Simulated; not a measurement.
# As2Y2Rh2, r2SCAN: a self-consistent calculation at fixed positions

Program: an electronic-structure code (development build), plane waves with its own PAW datasets. The cell is a known structure type with other elements put in, at an estimated volume. It was generated, and needn't be a real material.

## Input

Lengths are in Å, energies in eV and positions fractional. Keys for the starting density, mixing and convergence are left out.

```yaml
crystal:
  lattice:
    - [2.20186, 3.813733, 0.0]
    - [-2.20186, 3.813733, 0.0]
    - [0.0, 0.0, 7.003963]
  atoms:
    - { symbol: As, position: [0.6667, 0.6666, 0.47249] }
    - { symbol: As, position: [0.3334, 0.3333, 0.97249] }
    - { symbol: "Y", position: [0.0, 0.0, 0.2498] }
    - { symbol: "Y", position: [0.0, 0.0, 0.7498] }
    - { symbol: Rh, position: [0.6667, 0.6666, 0.07] }
    - { symbol: Rh, position: [0.3334, 0.3333, 0.57] }
kpoints:
  mp_grid: { grid: [5, 5, 3], shift: [0.0, 0.0, 0.5] }
magnetization:
  spin_polarized: false
scf:
  occupations: { method: cold, width: 0.1369 }
  lower_state_search: "off"
hamiltonian:
  pseudopotentials: { kind: paw }
  xc: r2scan
basis:
  ecutwfc: 500
```

## Result

- Free energy: -30285.8245 eV per cell, -5047.6374 eV per atom (its zero depends on the PAW datasets)
- Energy extrapolated to zero smearing: -30285.8275 eV per cell
- Valence electrons: 86
- k-points at the start of the run: 24
- Spin: not polarised

Electrons near each atom are the smooth valence density's integral over a sphere (radii in Å: As 1.40, Y 1.40, Rh 1.40). The spheres may overlap, only waves up to 11 Å⁻¹ are summed, and the values aren't ionic charges.

| Atom | Electrons |
|---|---|
| As 1 | 14.24 |
| As 2 | 14.24 |
| Y 3 | 8.94 |
| Y 4 | 8.94 |
| Rh 5 | 16.36 |
| Rh 6 | 16.36 |

Long-wave Fourier components of the smooth valence density, as its integral over the cell times exp(-iG·r), in electrons:

| h k l | d, Å | Re | Im |
|---|---|---|---|
| 0 1 0 | 3.814 | -11.0 | -0.01 |
| 1 0 0 | 3.814 | -11.0 | 0.01 |
| 1 1 0 | 3.814 | -11.0 | 0.00 |
| 0 0 2 | 3.502 | 23.8 | -11.2 |
| 0 1 1 | 3.349 | 11.9 | -0.01 |
| 0 1 -1 | 3.349 | -11.9 | -0.01 |
| 1 0 1 | 3.349 | 11.9 | -0.01 |
| 1 0 -1 | 3.349 | -11.9 | -0.01 |
| 1 1 1 | 3.349 | -11.9 | 0.01 |
| 1 1 -1 | 3.349 | 11.9 | 0.01 |
| 0 1 2 | 2.579 | -23.1 | 4.06 |
| 0 1 -2 | 2.579 | -23.1 | -4.07 |
| 1 0 2 | 2.579 | -23.1 | 4.07 |
| 1 0 -2 | 2.579 | -23.1 | -4.06 |

This state isn't known to be the ground state.
